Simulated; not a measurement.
# OF2, PBE: a self-consistent calculation at fixed positions

Program: an electronic-structure code (development build), plane waves with its own PAW datasets. The system is an isolated atom, molecule or cluster in a periodic box.

## Input

Lengths are in Å, energies in eV and positions fractional. Keys for the starting density, mixing and convergence are left out.

```yaml
crystal:
  lattice:
    - [10.718628, 0.0, 0.0]
    - [0.0, 10.718628, 0.0]
    - [0.0, 0.0, 10.718628]
  atoms:
    - { symbol: O, position: [0.5, 0.5, 0.5], spin: 2.0 }
    - { symbol: F, position: [0.585395049, 0.5, 0.559241152], spin: 0.0 }
    - { symbol: F, position: [0.414604951, 0.5, 0.559241152], spin: 0.0 }
kpoints:
  mp_grid: { grid: [1, 1, 1], shift: [0.0, 0.0, 0.0] }
magnetization:
  spin_polarized: true
scf:
  occupations: { method: fermi_dirac, width: 0.0182 }
hamiltonian:
  pseudopotentials: { kind: paw }
  xc: pbe
basis:
  ecutwfc: 420
```

## Result

- Free energy: -2170.4185 eV per cell, -723.4728 eV per atom (its zero depends on the PAW datasets)
- Energy extrapolated to zero smearing: -2170.4185 eV per cell
- Valence electrons: 20
- k-points at the start of the run: 1
- Spin: collinear, with every site's spin moment under 0.01 μB

Electrons near each atom are the smooth valence density's integral over a sphere (radii in Å: O 0.95, F 0.96). The spheres may overlap, only waves up to 11 Å⁻¹ are summed, and the values aren't ionic charges.

| Atom | Electrons |
|---|---|
| O 1 | 7.62 |
| F 2 | 7.49 |
| F 3 | 7.49 |

Long-wave Fourier components of the smooth valence density, as its integral over the cell times exp(-iG·r), in electrons:

| h k l | d, Å | Re | Im |
|---|---|---|---|
| 0 0 1 | 10.719 | -18.5 | 4.95 |
| 0 1 0 | 10.719 | -19.5 | 0.00 |
| 1 0 0 | 10.719 | -17.6 | 0.00 |
| 0 1 1 | 7.579 | 18.1 | -4.83 |
| 0 1 -1 | 7.579 | 18.1 | 4.83 |
| 1 0 1 | 7.579 | 16.3 | -4.14 |
| 1 0 -1 | 7.579 | 16.3 | 4.14 |
| 1 1 0 | 7.579 | 17.1 | 0.00 |
| 1 -1 0 | 7.579 | 17.1 | 0.00 |
| 1 1 1 | 6.188 | -15.9 | 4.05 |
| 1 1 -1 | 6.188 | -15.9 | -4.05 |
| 1 -1 1 | 6.188 | -15.9 | 4.05 |
| 1 -1 -1 | 6.188 | -15.9 | -4.05 |
| 0 0 2 | 5.359 | 14.7 | -8.58 |

This state isn't known to be the ground state.
